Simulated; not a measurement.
# Ge2Lu2Au2, r2SCAN: a self-consistent calculation at fixed positions

Program: an electronic-structure code (development build), plane waves with its own PAW datasets. The cell is strained, with displaced atoms. It was generated, and needn't be a real material.

## Input

Lengths are in Å, energies in eV and positions fractional. Keys for the starting density, mixing and convergence are left out.

```yaml
crystal:
  lattice:
    - [4.42273, -0.000513, -0.000678]
    - [-2.211809, 3.823701, 0.000723]
    - [-0.001101, 0.00072, 7.193849]
  atoms:
    - { symbol: Ge, position: [0.332145, 0.652632, 0.286818] }
    - { symbol: Ge, position: [0.656705, 0.318563, 0.791157] }
    - { symbol: Lu, position: [0.015141, 0.012987, 0.988845] }
    - { symbol: Lu, position: [0.004112, 0.012164, 0.497646] }
    - { symbol: Au, position: [0.333582, 0.658623, 0.706439] }
    - { symbol: Au, position: [0.67046, 0.338458, 0.198412] }
kpoints:
  mp_grid: { grid: [5, 5, 3], shift: [0.0, 0.0, 0.0] }
magnetization:
  spin_polarized: false
scf:
  occupations: { method: tetrahedron }
  lower_state_search: "off"
hamiltonian:
  pseudopotentials: { kind: paw }
  xc: r2scan
basis:
  ecutwfc: 500
```

## Result

- Free energy: -64425.0697 eV per cell, -10737.5116 eV per atom (its zero depends on the PAW datasets)
- Valence electrons: 116
- k-points at the start of the run: 38
- Spin: not polarised

Electrons near each atom are the smooth valence density's integral over a sphere (radii in Å: Ge 1.40, Lu 1.40, Au 1.40). The spheres may overlap, only waves up to 11 Å⁻¹ are summed, and the values aren't ionic charges.

| Atom | Electrons |
|---|---|
| Ge 1 | 13.12 |
| Ge 2 | 13.16 |
| Lu 3 | 22.84 |
| Lu 4 | 22.81 |
| Au 5 | 18.10 |
| Au 6 | 18.07 |

Long-wave Fourier components of the smooth valence density, as the integral over the cell of the density times exp(-iG·r), in electrons:

| h k l | d, Å | Re | Im |
|---|---|---|---|
| 0 0 1 | 7.194 | 1.13 | 1.43 |
| 1 -1 0 | 3.829 | 14.9 | 1.60 |
| 1 0 0 | 3.828 | 13.4 | -2.59 |
| 0 1 0 | 3.823 | 12.7 | -4.20 |
| 0 0 2 | 3.597 | -3.51 | -1.89 |
| 1 -1 -1 | 3.381 | 3.26 | -12.8 |
| 1 0 -1 | 3.380 | -5.17 | 9.60 |
| 1 -1 1 | 3.379 | -4.93 | -11.9 |
| 1 0 1 | 3.379 | 3.90 | 9.77 |
| 0 1 1 | 3.377 | -3.45 | -8.59 |
| 0 1 -1 | 3.376 | 3.37 | -13.2 |
| 1 -1 -2 | 2.622 | 47.3 | -4.77 |
| 1 0 -2 | 2.622 | 46.9 | -4.84 |
| 1 0 2 | 2.621 | 48.5 | 2.82 |

This state isn't known to be the ground state.
